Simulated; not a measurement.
# F6CdSn, PBE: a self-consistent calculation at fixed positions

Program: an electronic-structure code (development build), plane waves with its own PAW datasets. The cell is strained, with displaced atoms. It was generated, and needn't be a real material.

## Input

Lengths are in Å, energies in eV and positions fractional. Keys for the starting density, mixing and convergence are left out.

```yaml
crystal:
  lattice:
    - [5.332264, -0.006092, -0.011447]
    - [-2.671408, 4.60351, 0.036225]
    - [-0.006764, -3.035338, 4.788604]
  atoms:
    - { symbol: F, position: [0.422907, 0.231189, 0.250205] }
    - { symbol: F, position: [0.025603, 0.430487, 0.247272] }
    - { symbol: F, position: [0.818612, 0.843913, 0.255566] }
    - { symbol: F, position: [0.58857, 0.78527, 0.754655] }
    - { symbol: F, position: [0.980237, 0.549283, 0.737096] }
    - { symbol: F, position: [0.209069, 0.186229, 0.759026] }
    - { symbol: Cd, position: [0.488684, 0.989197, 0.490165] }
    - { symbol: Sn, position: [0.012786, 0.018374, 0.007877] }
kpoints:
  mp_grid: { grid: [4, 5, 4], shift: [0.5, 0.0, 0.0] }
magnetization:
  spin_polarized: false
scf:
  occupations: { method: fermi_dirac, width: 0.0117 }
  lower_state_search: "off"
hamiltonian:
  pseudopotentials: { kind: paw }
  xc: pbe
basis:
  ecutwfc: 420
```

## Result

- Free energy: -19130.2726 eV per cell, -2391.2841 eV per atom (its zero depends on the PAW datasets)
- Energy extrapolated to zero smearing: -19130.2726 eV per cell
- Valence electrons: 76
- k-points at the start of the run: 40
- Spin: not polarised

Electrons near each atom are the smooth valence density's integral over a sphere (radii in Å: F 0.96, Cd 1.40, Sn 1.40). The spheres may overlap, only waves up to 11 Å⁻¹ are summed, and the values aren't ionic charges.

| Atom | Electrons |
|---|---|
| F 1 | 6.69 |
| F 2 | 6.71 |
| F 3 | 6.68 |
| F 4 | 6.67 |
| F 5 | 6.64 |
| F 6 | 6.68 |
| Cd 7 | 18.30 |
| Sn 8 | 12.57 |

Long-wave Fourier components of the smooth valence density, as its integral over the cell times exp(-iG·r), in electrons:

| h k l | d, Å | Re | Im |
|---|---|---|---|
| 0 0 1 | 4.809 | -6.05 | -1.53 |
| 1 -1 0 | 4.411 | -0.04 | 1.36 |
| 1 0 0 | 4.394 | -0.09 | -2.13 |
| 0 1 -1 | 4.366 | 0.48 | -0.58 |
| 0 1 0 | 3.902 | 21.2 | -1.43 |
| 1 0 -1 | 3.879 | 20.6 | 0.10 |
| 1 -1 1 | 3.871 | 21.6 | 0.54 |
| 1 -1 -1 | 2.857 | 24.3 | 0.78 |
| 1 0 1 | 2.844 | 23.1 | -0.39 |
| 0 1 -2 | 2.820 | 23.3 | -1.14 |
| 2 -1 0 | 2.666 | 5.73 | 1.41 |
| 1 -2 1 | 2.661 | 5.43 | 1.13 |
| 1 1 -1 | 2.656 | 6.62 | 1.49 |
| 0 1 1 | 2.459 | -9.14 | -3.54 |

This state isn't known to be the ground state.
